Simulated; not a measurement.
# Mn2Sn2O6, PBE: a self-consistent calculation at fixed positions

Program: an electronic-structure code (development build), plane waves with its own PAW datasets. The cell is disordered. It was generated, and needn't be a real material.

## Input

Lengths are in Å, energies in eV and positions fractional. Keys for the starting density, mixing and convergence are left out.

```yaml
crystal:
  lattice:
    - [4.807482, -0.677924, 0.351959]
    - [1.38772, 4.821681, 0.170698]
    - [-0.6216, 0.46711, 5.360193]
  atoms:
    - { symbol: Mn, position: [0.619013, 0.467591, 0.175098] }
    - { symbol: Mn, position: [0.814786, 0.918994, 0.345775] }
    - { symbol: Sn, position: [0.618416, 0.940512, 0.832685] }
    - { symbol: Sn, position: [0.220012, 0.244107, 0.460865] }
    - { symbol: O, position: [0.273928, 0.213672, 0.03027] }
    - { symbol: O, position: [0.451372, 0.425117, 0.776547] }
    - { symbol: O, position: [0.768218, 0.350972, 0.601588] }
    - { symbol: O, position: [0.110926, 0.833528, 0.715818] }
    - { symbol: O, position: [0.395136, 0.69893, 0.517065] }
    - { symbol: O, position: [0.272274, 0.869862, 0.202242] }
kpoints:
  mp_grid: { grid: [4, 4, 4], shift: [0.0, 0.5, 0.0] }
magnetization:
  spin_polarized: false
scf:
  occupations: { method: fermi_dirac }
  lower_state_search: "off"
hamiltonian:
  pseudopotentials: { kind: paw }
  xc: pbe
basis:
  ecutwfc: 420
```

## Result

- Free energy: -23229.3330 eV per cell, -2322.9333 eV per atom (its zero depends on the PAW datasets)
- Energy extrapolated to zero smearing: -23229.1203 eV per cell
- Valence electrons: 94
- k-points at the start of the run: 32
- Spin: not polarised

Electrons near each atom are the smooth valence density's integral over a sphere (radii in Å: Mn 1.40, Sn 1.40, O 0.95). The spheres may overlap, only waves up to 11 Å⁻¹ are summed, and the values aren't ionic charges.

| Atom | Electrons |
|---|---|
| Mn 1 | 14.03 |
| Mn 2 | 14.04 |
| Sn 3 | 12.08 |
| Sn 4 | 12.12 |
| O 5 | 5.42 |
| O 6 | 5.43 |
| O 7 | 5.42 |
| O 8 | 5.40 |
| O 9 | 5.38 |
| O 10 | 5.39 |

Long-wave Fourier components of the smooth valence density, as its integral over the cell times exp(-iG·r), in electrons:

| h k l | d, Å | Re | Im |
|---|---|---|---|
| 0 0 1 | 5.385 | -9.86 | -7.07 |
| 0 1 0 | 4.948 | 7.25 | -1.70 |
| 1 0 0 | 4.808 | -16.1 | 3.57 |
| 0 1 1 | 3.826 | -2.56 | 2.76 |
| 1 1 0 | 3.733 | 4.44 | 1.77 |
| 1 0 -1 | 3.712 | -15.1 | 5.66 |
| 0 1 -1 | 3.485 | -1.81 | -1.70 |
| 1 0 1 | 3.473 | -5.85 | 0.13 |
| 1 -1 0 | 3.220 | 18.2 | -0.77 |
| 1 1 1 | 3.095 | -6.57 | -5.59 |
| 1 1 -1 | 3.042 | 3.46 | 2.77 |
| 1 -1 -1 | 2.901 | 2.05 | 4.67 |
| 0 0 2 | 2.692 | -8.36 | 2.06 |
| 1 -1 1 | 2.643 | -7.38 | -20.4 |

This state isn't known to be the ground state.
